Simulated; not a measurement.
# Ru3Cd, ωPBEh: a self-consistent calculation at fixed positions

Program: an electronic-structure code (development build), plane waves with its own PAW datasets. The cell is a known structure type with other elements put in, then strained and with its atoms displaced. It was generated, and needn't be a real material.

## Input

Lengths are in Å, energies in eV and positions fractional. Keys for the starting density, mixing and convergence are left out.

```yaml
crystal:
  lattice:
    - [3.988436, 0.007592, -0.104997]
    - [0.007592, 4.039651, 0.134146]
    - [-0.104997, 0.134146, 3.970041]
  atoms:
    - { symbol: Ru, position: [0.014628, 0.509951, 0.505938] }
    - { symbol: Ru, position: [0.516215, 0.051935, 0.51406] }
    - { symbol: Ru, position: [0.4988, 0.509249, 0.990121] }
    - { symbol: Cd, position: [0.022515, 0.984434, 0.015919] }
kpoints:
  mp_grid: { grid: [3, 3, 3], shift: [0, 0, 0] }
magnetization:
  spin_polarized: false
scf:
  occupations: { method: fermi_dirac, width: 0.0392 }
hamiltonian:
  pseudopotentials: { kind: paw }
  xc: wpbeh
basis:
  ecutwfc: 420
```

## Result

The hybrid ran on the mesh above. Its free energy and density were then corrected to a 5×5×5 mesh, by adding the change that a PBE run showed between the two meshes.

- Free energy: -25887.1829 eV per cell, -6471.7957 eV per atom (its zero depends on the PAW datasets)
- Valence electrons: 68
- k-points at the start of the run: 14
- Spin: not polarised

Electrons near each atom are the smooth valence density's integral over a sphere (radii in Å: Ru 1.40, Cd 1.40). The spheres may overlap, only waves up to 11 Å⁻¹ are summed, and the values aren't ionic charges.

| Atom | Electrons |
|---|---|
| Ru 1 | 15.06 |
| Ru 2 | 15.06 |
| Ru 3 | 15.05 |
| Cd 4 | 19.10 |

Long-wave Fourier components of the smooth valence density, as its integral over the cell times exp(-iG·r), in electrons:

| h k l | d, Å | Re | Im |
|---|---|---|---|
| 0 1 0 | 4.033 | 3.24 | -0.86 |
| 1 0 0 | 3.984 | 3.76 | -2.19 |
| 0 0 1 | 3.959 | 3.84 | 0.65 |
| 0 1 1 | 2.925 | 4.61 | 2.80 |
| 1 0 -1 | 2.886 | 3.86 | 0.35 |
| 1 1 0 | 2.844 | 4.72 | 4.21 |
| 1 -1 0 | 2.825 | 3.66 | -4.23 |
| 1 0 1 | 2.737 | 3.36 | -4.17 |
| 0 1 -1 | 2.735 | 3.86 | 5.42 |
| 1 -1 -1 | 2.398 | 33.3 | 0.84 |
| 1 1 1 | 2.320 | 31.2 | -6.37 |
| 1 1 -1 | 2.299 | 31.5 | -3.37 |
| 1 -1 1 | 2.213 | 29.7 | -2.14 |
| 0 2 0 | 2.016 | 25.3 | -3.17 |

This state isn't known to be the ground state.
